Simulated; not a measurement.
# K, r2SCAN: a self-consistent calculation at fixed positions

Program: an electronic-structure code (development build), plane waves with its own PAW datasets. The cell is a known structure type with other elements put in, then strained and with its atoms displaced. It was generated, and needn't be a real material.

## Input

Lengths are in Å, energies in eV and positions fractional. Keys for the starting density, mixing and convergence are left out.

```yaml
crystal:
  lattice:
    - [-2.30153, 2.33782, 1.859352]
    - [2.360297, -2.329134, 1.920178]
    - [2.331933, 2.359536, -1.848802]
  atoms:
    - { symbol: K, position: [0.006798, 0.02651, 0.013981] }
kpoints:
  mp_grid: { grid: [6, 6, 5], shift: [0.0, 0.5, 0.5] }
magnetization:
  spin_polarized: false
scf:
  occupations: { method: fermi_dirac }
  lower_state_search: "off"
hamiltonian:
  pseudopotentials: { kind: paw }
  xc: r2scan
basis:
  ecutwfc: 500
```

## Result

- Free energy: -1542.0401 eV per cell, -1542.0401 eV per atom (its zero depends on the PAW datasets)
- Energy extrapolated to zero smearing: -1542.0257 eV per cell
- Valence electrons: 9
- k-points at the start of the run: 90
- Spin: not polarised

Electrons near each atom are the smooth valence density's integral over a sphere (radii in Å: K 1.40). The spheres may overlap, only waves up to 11 Å⁻¹ are summed, and the values aren't ionic charges.

| Atom | Electrons |
|---|---|
| K 1 | 7.86 |

Long-wave Fourier components of the smooth valence density, as its integral over the cell times exp(-iG·r), in electrons:

| h k l | d, Å | Re | Im |
|---|---|---|---|
| 0 0 1 | 3.340 | 5.40 | -0.47 |
| 1 -1 0 | 3.298 | 5.33 | 0.66 |
| 0 1 0 | 2.987 | 4.93 | -0.83 |
| 1 0 0 | 2.950 | 4.94 | -0.21 |
| 0 1 -1 | 2.938 | 4.91 | -0.39 |
| 1 0 -1 | 2.899 | 4.87 | 0.22 |
| 1 -1 1 | 2.349 | 3.86 | 0.14 |
| 1 -1 -1 | 2.345 | 3.76 | 0.81 |
| 1 1 -1 | 1.889 | 2.61 | -0.32 |
| 0 1 1 | 1.865 | 2.48 | -0.65 |
| 1 0 1 | 1.857 | 2.51 | -0.33 |
| 1 -2 0 | 1.847 | 2.40 | 0.72 |
| 1 -2 1 | 1.836 | 2.42 | 0.50 |
| 0 1 -2 | 1.829 | 2.45 | 0.02 |

This state isn't known to be the ground state.
